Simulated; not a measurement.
# Sb2Na2Ti2O, a composed functional: a self-consistent calculation at fixed positions

Program: an electronic-structure code (development build), plane waves with its own PAW datasets. The cell is strained, with displaced atoms. It was generated, and needn't be a real material.

## Input

Lengths are in Å, energies in eV and positions fractional. Keys for the starting density, mixing and convergence are left out.

```yaml
crystal:
  lattice:
    - [0.02392, 4.331801, -0.075008]
    - [4.228119, 0.02392, -0.012288]
    - [2.150517, 2.327402, -8.33233]
  atoms:
    - { symbol: Sb, position: [0.093157, 0.055974, 0.765542] }
    - { symbol: Sb, position: [0.937191, 0.874245, 0.219214] }
    - { symbol: Na, position: [0.353371, 0.297265, 0.373875] }
    - { symbol: Na, position: [0.6543, 0.693459, 0.639436] }
    - { symbol: Ti, position: [0.473889, 0.016281, 0.015171] }
    - { symbol: Ti, position: [0.006609, 0.492488, 0.004736] }
    - { symbol: O, position: [0.491129, 0.461962, 0.997115] }
kpoints:
  mp_grid: { grid: [4, 5, 2], shift: [0.0, 0.0, 0.0] }
magnetization:
  spin_polarized: false
scf:
  occupations: { method: fermi_dirac }
  lower_state_search: "off"
hamiltonian:
  pseudopotentials: { kind: paw }
  xc: { exchange: rpw86, correlation: pbe }
basis:
  ecutwfc: 420
```

## Result

- Free energy: -21679.0383 eV per cell, -3097.0055 eV per atom (its zero depends on the PAW datasets)
- Energy extrapolated to zero smearing: -21678.9629 eV per cell
- Valence electrons: 78
- k-points at the start of the run: 22
- Spin: not polarised

Electrons near each atom are the smooth valence density's integral over a sphere (radii in Å: Sb 1.40, Na 1.40, Ti 1.40, O 0.95). The spheres may overlap, only waves up to 11 Å⁻¹ are summed, and the values aren't ionic charges.

| Atom | Electrons |
|---|---|
| Sb 1 | 13.26 |
| Sb 2 | 13.40 |
| Na 3 | 8.24 |
| Na 4 | 8.27 |
| Ti 5 | 11.30 |
| Ti 6 | 10.99 |
| O 7 | 5.71 |

Long-wave Fourier components of the smooth valence density, as its integral over the cell times exp(-iG·r), in electrons:

| h k l | d, Å | Re | Im |
|---|---|---|---|
| 0 0 1 | 8.285 | 20.5 | -0.58 |
| 1 0 1 | 4.226 | 5.18 | -2.12 |
| 1 0 0 | 4.153 | 5.96 | -3.83 |
| 0 0 2 | 4.142 | 0.10 | -3.98 |
| 0 1 1 | 4.102 | 1.77 | 0.72 |
| 0 1 0 | 4.091 | 8.52 | 1.40 |
| 1 0 2 | 3.467 | -6.99 | -2.41 |
| 0 1 2 | 3.366 | -3.49 | -8.23 |
| 1 0 -1 | 3.350 | 2.82 | -1.14 |
| 0 1 -1 | 3.348 | 0.19 | -2.14 |
| 1 1 1 | 3.042 | 19.5 | 4.23 |
| 1 -1 0 | 3.008 | 19.8 | -8.36 |
| 1 1 2 | 2.882 | -23.5 | 2.69 |
| 1 -1 1 | 2.846 | -19.6 | -0.38 |

This state isn't known to be the ground state.
